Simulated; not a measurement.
# ScCo2NiB2, PBE: a self-consistent calculation at fixed positions

Program: an electronic-structure code (development build), plane waves with its own PAW datasets. The cell is a crystal's, with a point defect. It was generated, and needn't be a real material.

## Input

Lengths are in Å, energies in eV and positions fractional. Keys for the starting density, mixing and convergence are left out.

```yaml
crystal:
  lattice:
    - [4.873212, -0.019372, 0.020427]
    - [-2.453382, 4.173424, -0.05106]
    - [0.012439, -0.02872, 2.948456]
  atoms:
    - { symbol: Sc, position: [0.008355, 0.003744, 0.971484] }
    - { symbol: Co, position: [0.501886, 0.001058, 0.526783] }
    - { symbol: Co, position: [0.479735, 0.511497, 0.476608] }
    - { symbol: Ni, position: [0.004143, 0.481427, 0.476057] }
    - { symbol: B, position: [0.320478, 0.673451, 0.000795] }
    - { symbol: B, position: [0.690428, 0.356562, 0.995827] }
kpoints:
  mp_grid: { grid: [4, 4, 6], shift: [0.5, 0.0, 0.0] }
magnetization:
  spin_polarized: false
scf:
  occupations: { method: fermi_dirac }
  lower_state_search: "off"
hamiltonian:
  pseudopotentials: { kind: paw }
  xc: pbe
basis:
  ecutwfc: 420
```

## Result

- Free energy: -18542.3566 eV per cell, -3090.3928 eV per atom (its zero depends on the PAW datasets)
- Energy extrapolated to zero smearing: -18542.3154 eV per cell
- Valence electrons: 69
- k-points at the start of the run: 48
- Spin: not polarised

Electrons near each atom are the smooth valence density's integral over a sphere (radii in Å: Sc 1.40, Co 1.39, Ni 1.38, B 1.15). The spheres may overlap, only waves up to 11 Å⁻¹ are summed, and the values aren't ionic charges.

| Atom | Electrons |
|---|---|
| Sc 1 | 9.72 |
| Co 2 | 17.59 |
| Co 3 | 17.56 |
| Ni 4 | 18.75 |
| B 5 | 3.38 |
| B 6 | 3.14 |

Long-wave Fourier components of the smooth valence density, as its integral over the cell times exp(-iG·r), in electrons:

| h k l | d, Å | Re | Im |
|---|---|---|---|
| 1 -1 0 | 4.220 | -9.79 | 4.81 |
| 1 0 0 | 4.191 | -6.97 | -2.45 |
| 0 1 0 | 4.163 | -9.44 | -0.83 |
| 0 0 1 | 2.948 | -29.2 | -0.62 |
| 2 -1 0 | 2.437 | -4.46 | -2.14 |
| 1 -1 1 | 2.436 | 16.7 | -4.93 |
| 0 1 -1 | 2.428 | 16.0 | -5.58 |
| 1 -2 0 | 2.420 | -3.27 | -5.83 |
| 1 0 -1 | 2.414 | 14.4 | 2.49 |
| 1 0 1 | 2.408 | 13.9 | 0.16 |
| 1 1 0 | 2.404 | -5.23 | -0.91 |
| 1 -1 -1 | 2.398 | 15.3 | -3.33 |
| 0 1 1 | 2.384 | 15.7 | 6.81 |
| 2 -2 0 | 2.110 | 33.4 | 0.43 |

This state isn't known to be the ground state.
